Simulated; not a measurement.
# Ho2Co2C3, a composed functional +U: a self-consistent calculation at fixed positions

Program: an electronic-structure code (development build), plane waves with its own PAW datasets. The cell is a known structure type with other elements put in, at an estimated volume. It was generated, and needn't be a real material.

## Input

Lengths are in Å, energies in eV and positions fractional. Keys for the starting density, mixing and convergence are left out.

```yaml
crystal:
  lattice:
    - [0.0, 3.175953, 0.0]
    - [5.614082, -1.587976, 0.0]
    - [2.136908, 0.0, -5.007487]
  atoms:
    - { symbol: Ho, position: [0.39147, 0.78294, 0.81937] }
    - { symbol: Ho, position: [0.60853, 0.21706, 0.18063] }
    - { symbol: Co, position: [0.15766, 0.31532, 0.6741] }
    - { symbol: Co, position: [0.84234, 0.68468, 0.3259] }
    - { symbol: C, position: [0.2512, 0.5024, 0.268] }
    - { symbol: C, position: [0.7488, 0.4976, 0.732] }
    - { symbol: C, position: [0.0, 0.0, 0.0] }
kpoints:
  mp_grid: { grid: [6, 4, 4], shift: [0.5, 0.5, 0.5] }
magnetization:
  spin_polarized: false
scf:
  occupations: { method: cold, width: 0.0704 }
hamiltonian:
  pseudopotentials: { kind: paw }
  xc: { exchange: { rpw86: 0.83, b88: 0.17 }, correlation: pbe }
  hubbard:
    projectors: all-electron-ortho-atomic
    sites: [{ species: C, l: p, u_eff: 5.57 }]
basis:
  ecutwfc: 420
```

## Result

- Free energy: -33802.2204 eV per cell, -4828.8886 eV per atom (its zero depends on the PAW datasets)
- Energy extrapolated to zero smearing: -33802.2165 eV per cell
- Valence electrons: 88
- k-points at the start of the run: 48
- Spin: not polarised

Electrons near each atom are the smooth valence density's integral over a sphere (radii in Å: Ho 1.40, Co 1.39, C 1.06). The spheres may overlap, only waves up to 11 Å⁻¹ are summed, and the values aren't ionic charges.

| Atom | Electrons |
|---|---|
| Ho 1 | 19.26 |
| Ho 2 | 19.26 |
| Co 3 | 17.31 |
| Co 4 | 17.31 |
| C 5 | 3.83 |
| C 6 | 3.83 |
| C 7 | 3.82 |

Eigenvalues of the Hubbard occupation matrices (for one spin):

- C 5 2p: 0.51 0.52 0.57
- C 6 2p: 0.51 0.52 0.57
- C 7 2p: 0.47 0.56 0.58

Long-wave Fourier components of the smooth valence density, as its integral over the cell times exp(-iG·r), in electrons:

| h k l | d, Å | Re | Im |
|---|---|---|---|
| 0 1 0 | 5.164 | -8.27 | 0.00 |
| 0 0 1 | 5.008 | 3.67 | 0.00 |
| 0 1 1 | 4.611 | 6.33 | 0.00 |
| 0 1 -1 | 3.046 | 13.6 | 0.00 |
| 1 0 0 | 3.036 | -4.89 | 0.00 |
| 1 -1 0 | 3.036 | -4.89 | 0.00 |
| 0 2 1 | 2.782 | -25.7 | 0.00 |
| 1 0 1 | 2.740 | 15.8 | 0.00 |
| 1 -1 -1 | 2.740 | 15.8 | 0.00 |
| 0 1 2 | 2.709 | -28.2 | 0.00 |
| 0 2 0 | 2.582 | -31.9 | 0.00 |
| 0 0 2 | 2.504 | -30.1 | 0.00 |
| 1 0 -1 | 2.473 | -37.8 | 0.00 |
| 1 -1 1 | 2.473 | -37.8 | 0.00 |

This state isn't known to be the ground state.
